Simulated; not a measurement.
# PrH2, r2SCAN: a self-consistent calculation at fixed positions

Program: an electronic-structure code (development build), plane waves with its own PAW datasets. The system is an isolated atom, molecule or cluster in a periodic box.

## Input

Lengths are in Å, energies in eV and positions fractional. Keys for the starting density, mixing and convergence are left out.

```yaml
crystal:
  lattice:
    - [12.663689, 0.0, 0.0]
    - [0.0, 14.213852, 0.0]
    - [0.0, 0.0, 12.880684]
  atoms:
    - { symbol: Pr, position: [0.441225102, 0.497035664, 0.433810778], spin: 2 }
    - { symbol: H, position: [0.558774898, 0.393105092, 0.433791993] }
    - { symbol: H, position: [0.478299063, 0.606894908, 0.566208007] }
kpoints:
  mp_grid: { grid: [1, 1, 1], shift: [0.0, 0.0, 0.0] }
magnetization:
  spin_polarized: true
scf:
  occupations: { method: fermi_dirac, width: 0.0145 }
hamiltonian:
  pseudopotentials: { kind: paw }
  xc: r2scan
basis:
  ecutwfc: 500
```

## Result

- Free energy: -6977.9531 eV per cell, -2325.9844 eV per atom (its zero depends on the PAW datasets)
- Energy extrapolated to zero smearing: -6977.9531 eV per cell
- Valence electrons: 15
- k-points at the start of the run: 1
- Spin: collinear
- Total spin moment of the cell: about 3.0 μB

Electrons near each atom are the smooth valence density's integral over a sphere (radii in Å: Pr 1.40, H 0.66). The spheres may overlap, only waves up to 11 Å⁻¹ are summed, and the values aren't ionic charges. The spin moments are the program's own, from other spheres that don't overlap.

| Atom | Electrons | Spin moment, μB |
|---|---|---|
| Pr 1 | 10.49 | 2.42 |
| H 2 | 0.65 | -0.02 |
| H 3 | 0.60 | -0.04 |

Long-wave Fourier components of the smooth valence density, as its integral over the cell times exp(-iG·r), in electrons:

| h k l | d, Å | Re | Im |
|---|---|---|---|
| 0 1 0 | 14.214 | -13.8 | -0.21 |
| 0 0 1 | 12.881 | -13.1 | -4.65 |
| 1 0 0 | 12.664 | -13.4 | -3.84 |
| 0 1 1 | 9.545 | 11.3 | 4.64 |
| 0 1 -1 | 9.545 | 12.9 | -4.30 |
| 1 1 0 | 9.455 | 12.8 | 3.90 |
| 1 -1 0 | 9.455 | 12.0 | 3.63 |
| 1 0 1 | 9.030 | 10.4 | 7.48 |
| 1 0 -1 | 9.030 | 13.1 | -0.76 |
| 1 1 1 | 7.622 | -9.10 | -7.41 |
| 1 1 -1 | 7.622 | -13.3 | 0.61 |
| 1 -1 1 | 7.622 | -9.93 | -7.12 |
| 1 -1 -1 | 7.622 | -11.1 | 0.75 |
| 0 2 0 | 7.107 | 10.9 | 0.38 |

This state isn't known to be the ground state.
